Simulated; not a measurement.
# CsF6BiGeRbI3, PBE: a self-consistent calculation at fixed positions

Program: an electronic-structure code (development build), plane waves with its own PAW datasets. The cell is a stack of two films. It was generated, and needn't be a real material.

## Input

Lengths are in Å, energies in eV and positions fractional. Keys for the starting density, mixing and convergence are left out.

```yaml
crystal:
  lattice:
    - [8.100713, 0.002109, 0.006668]
    - [0.001459, 5.618837, 0.007523]
    - [0.006773, 0.011058, 8.229124]
  atoms:
    - { symbol: Cs, position: [0.488382, 0.730519, 0.259013] }
    - { symbol: F, position: [0.175844, 0.949851, 0.223898] }
    - { symbol: F, position: [0.037545, 0.375181, 0.075453] }
    - { symbol: F, position: [0.802759, 0.019745, 0.196657] }
    - { symbol: F, position: [0.841465, 0.494371, 0.292061] }
    - { symbol: F, position: [0.454014, 0.16274, 0.066951] }
    - { symbol: F, position: [0.19195, 0.423056, 0.327832] }
    - { symbol: Bi, position: [0.992763, 0.218994, 0.259026] }
    - { symbol: Ge, position: [0.752036, 0.602101, 0.579507] }
    - { symbol: Rb, position: [0.247734, 0.087399, 0.586959] }
    - { symbol: I, position: [0.0002, 0.588308, 0.852395] }
    - { symbol: I, position: [0.761605, 0.104194, 0.575797] }
    - { symbol: I, position: [0.496471, 0.582808, 0.847838] }
kpoints:
  mp_grid: { grid: [3, 3, 3], shift: [0.5, 0.5, 0.5] }
magnetization:
  spin_polarized: false
scf:
  occupations: { method: fermi_dirac }
  lower_state_search: "off"
hamiltonian:
  pseudopotentials: { kind: paw }
  xc: pbe
basis:
  ecutwfc: 420
```

## Result

- Free energy: -53017.7632 eV per cell, -4078.2895 eV per atom (its zero depends on the PAW datasets)
- Energy extrapolated to zero smearing: -53017.6460 eV per cell
- Valence electrons: 140
- k-points at the start of the run: 14
- Spin: not polarised

Electrons near each atom are the smooth valence density's integral over a sphere (radii in Å: Cs 1.40, F 0.96, Bi 1.40, Ge 1.40, Rb 1.40, I 1.40). The spheres may overlap, only waves up to 11 Å⁻¹ are summed, and the values aren't ionic charges.

| Atom | Electrons |
|---|---|
| Cs 1 | 6.70 |
| F 2 | 6.67 |
| F 3 | 6.89 |
| F 4 | 6.72 |
| F 5 | 6.73 |
| F 6 | 6.54 |
| F 7 | 6.71 |
| Bi 8 | 13.60 |
| Ge 9 | 12.46 |
| Rb 10 | 7.44 |
| I 11 | 15.02 |
| I 12 | 15.10 |
| I 13 | 14.98 |

Long-wave Fourier components of the smooth valence density, as its integral over the cell times exp(-iG·r), in electrons:

| h k l | d, Å | Re | Im |
|---|---|---|---|
| 0 0 1 | 8.229 | -3.84 | -9.82 |
| 1 0 0 | 8.101 | 18.6 | 16.7 |
| 1 0 1 | 5.778 | -12.5 | -34.4 |
| 1 0 -1 | 5.768 | 7.75 | -2.33 |
| 0 1 0 | 5.619 | -16.3 | -8.11 |
| 0 1 1 | 4.646 | -32.8 | -12.3 |
| 0 1 -1 | 4.635 | 7.48 | 21.8 |
| 1 1 0 | 4.618 | -8.21 | -18.5 |
| 1 -1 0 | 4.616 | -0.85 | 12.7 |
| 0 0 2 | 4.114 | -18.8 | -6.04 |
| 2 0 0 | 4.050 | 5.45 | 4.96 |
| 1 1 1 | 4.033 | -16.1 | 7.32 |
| 1 -1 -1 | 4.028 | -22.0 | -2.92 |
| 1 -1 1 | 4.024 | 10.9 | 2.55 |

This state isn't known to be the ground state.
